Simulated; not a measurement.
# Cu2Mo2O8, PBE +U: a self-consistent calculation at fixed positions

Program: an electronic-structure code (development build), plane waves with its own PAW datasets. The cell is a known structure type with other elements put in, at an estimated volume. It was generated, and needn't be a real material.

## Input

Lengths are in Å, energies in eV and positions fractional. Keys for the starting density, mixing and convergence are left out.

```yaml
crystal:
  lattice:
    - [4.7223054, 0.0, 0.0]
    - [-0.7350584, 5.81474049, 0.0]
    - [-0.21435003, 0.11480108, 4.89213537]
  atoms:
    - { symbol: Cu, position: [0.5065, 0.6608, 0.2555], spin: 1.0 }
    - { symbol: Cu, position: [0.4935, 0.3392, 0.7445], spin: 1.0 }
    - { symbol: Mo, position: [0.9775, 0.1729, 0.2447], spin: 2.0 }
    - { symbol: Mo, position: [0.0225, 0.8271, 0.7553], spin: 2.0 }
    - { symbol: O, position: [0.2635, 0.3802, 0.4015] }
    - { symbol: O, position: [0.7365, 0.6198, 0.5985] }
    - { symbol: O, position: [0.2175, 0.909, 0.4465] }
    - { symbol: O, position: [0.7825, 0.091, 0.5535] }
    - { symbol: O, position: [0.7527, 0.3567, 0.0745] }
    - { symbol: O, position: [0.2473, 0.6433, 0.9255] }
    - { symbol: O, position: [0.7845, 0.8778, 0.0729] }
    - { symbol: O, position: [0.2155, 0.1222, 0.9271] }
kpoints:
  mp_grid: { grid: [4, 3, 4], shift: [0.5, 0.0, 0.0] }
magnetization:
  spin_polarized: true
scf:
  occupations: { method: fermi_dirac }
hamiltonian:
  pseudopotentials: { kind: paw }
  xc: pbe
  hubbard:
    projectors: all-electron-ortho-atomic
    sites: [{ species: Cu, l: d, u_eff: 5.18 }]
basis:
  ecutwfc: 420
```

## Result

- Free energy: -27697.6786 eV per cell, -2308.1399 eV per atom (its zero depends on the PAW datasets)
- Energy extrapolated to zero smearing: -27697.6781 eV per cell
- Valence electrons: 114
- k-points at the start of the run: 24 (the crystal's symmetry wasn't imposed)
- Spin: collinear
- Total spin moment of the cell: about 0.0 μB

Electrons near each atom are the smooth valence density's integral over a sphere (radii in Å: Cu 1.40, Mo 1.40, O 0.95). The spheres may overlap, only waves up to 11 Å⁻¹ are summed, and the values aren't ionic charges. The spin moments are the program's own, from other spheres that don't overlap.

| Atom | Electrons | Spin moment, μB |
|---|---|---|
| Cu 1 | 18.77 | 0.66 |
| Cu 2 | 18.77 | -0.66 |
| Mo 3 | 13.82 | -0.01 |
| Mo 4 | 13.82 | 0.01 |
| O 5 | 5.73 | -0.01 |
| O 6 | 5.73 | 0.01 |
| O 7 | 5.71 | 0.00 |
| O 8 | 5.71 | 0.00 |
| O 9 | 5.73 | -0.04 |
| O 10 | 5.73 | 0.04 |
| O 11 | 5.74 | 0.04 |
| O 12 | 5.74 | -0.04 |

Long-wave Fourier components of the smooth valence density, as the integral over the cell of the density times exp(-iG·r), in electrons:

| h k l | d, Å | Re | Im |
|---|---|---|---|
| 0 1 0 | 5.813 | -5.43 | 0.00 |
| 0 0 1 | 4.892 | -0.14 | 0.00 |
| 1 0 0 | 4.681 | -8.97 | 0.00 |
| 1 -1 0 | 3.890 | 28.4 | 0.00 |
| 0 1 1 | 3.787 | 7.66 | 0.00 |
| 0 1 -1 | 3.700 | -8.15 | 0.00 |
| 1 0 -1 | 3.453 | -1.09 | 0.00 |
| 1 1 0 | 3.443 | 28.1 | 0.00 |
| 1 0 1 | 3.316 | 5.78 | 0.00 |
| 1 -1 -1 | 3.121 | -41.6 | 0.00 |
| 1 -1 1 | 2.974 | 35.6 | 0.00 |
| 0 2 0 | 2.907 | -18.1 | 0.00 |
| 1 1 -1 | 2.837 | 33.4 | 0.00 |
| 1 1 1 | 2.795 | -32.4 | 0.00 |

This state isn't known to be the ground state.
